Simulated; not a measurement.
# InO2Sb, a composed functional: a self-consistent calculation at fixed positions

Program: an electronic-structure code (development build), plane waves with its own PAW datasets. The cell is a known structure type with other elements put in, at an estimated volume. It was generated, and needn't be a real material.

## Input

Lengths are in Å, energies in eV and positions fractional. Keys for the starting density, mixing and convergence are left out.

```yaml
crystal:
  lattice:
    - [3.619508, 0.0, 0.0]
    - [-1.809754, 3.134587, 0.0]
    - [0.0, -2.089721, 6.372234]
  atoms:
    - { symbol: In, position: [0.5, 0.0, 0.5] }
    - { symbol: O, position: [0.1061, 0.2122, 0.3183] }
    - { symbol: O, position: [0.8939, 0.7878, 0.6817] }
    - { symbol: Sb, position: [0.0, 0.0, 0.0] }
kpoints:
  mp_grid: { grid: [6, 6, 3], shift: [0.0, 0.0, 0.5] }
magnetization:
  spin_polarized: false
scf:
  occupations: { method: fermi_dirac, width: 0.0592 }
  lower_state_search: "off"
hamiltonian:
  pseudopotentials: { kind: paw }
  xc: { exchange: slater, correlation: lda }
basis:
  ecutwfc: 420
```

## Result

- Free energy: -12902.0030 eV per cell, -3225.5008 eV per atom (its zero depends on the PAW datasets)
- Energy extrapolated to zero smearing: -12901.9995 eV per cell
- Valence electrons: 40
- k-points at the start of the run: 34
- Spin: not polarised

Electrons near each atom are the smooth valence density's integral over a sphere (radii in Å: In 1.40, O 0.95, Sb 1.40). The spheres may overlap, only waves up to 11 Å⁻¹ are summed, and the values aren't ionic charges.

| Atom | Electrons |
|---|---|
| In 1 | 11.27 |
| O 2 | 5.59 |
| O 3 | 5.59 |
| Sb 4 | 13.17 |

Long-wave Fourier components of the smooth valence density, as its integral over the cell times exp(-iG·r), in electrons:

| h k l | d, Å | Re | Im |
|---|---|---|---|
| 0 0 1 | 6.372 | -2.91 | 0.00 |
| 0 0 2 | 3.186 | 11.2 | 0.00 |
| 0 1 -1 | 3.093 | 8.44 | 0.00 |
| 1 0 0 | 3.093 | 8.44 | 0.00 |
| 1 -1 0 | 3.093 | 8.44 | 0.00 |
| 0 1 0 | 2.978 | 18.2 | 0.00 |
| 1 0 -1 | 2.978 | 18.2 | 0.00 |
| 1 -1 1 | 2.978 | 18.2 | 0.00 |
| 1 0 1 | 2.621 | 7.29 | 0.00 |
| 1 -1 -1 | 2.621 | 7.29 | 0.00 |
| 0 1 -2 | 2.621 | 7.29 | 0.00 |
| 0 1 1 | 2.424 | -6.24 | 0.00 |
| 1 0 -2 | 2.424 | -6.24 | 0.00 |
| 1 -1 2 | 2.424 | -6.24 | 0.00 |

This state isn't known to be the ground state.
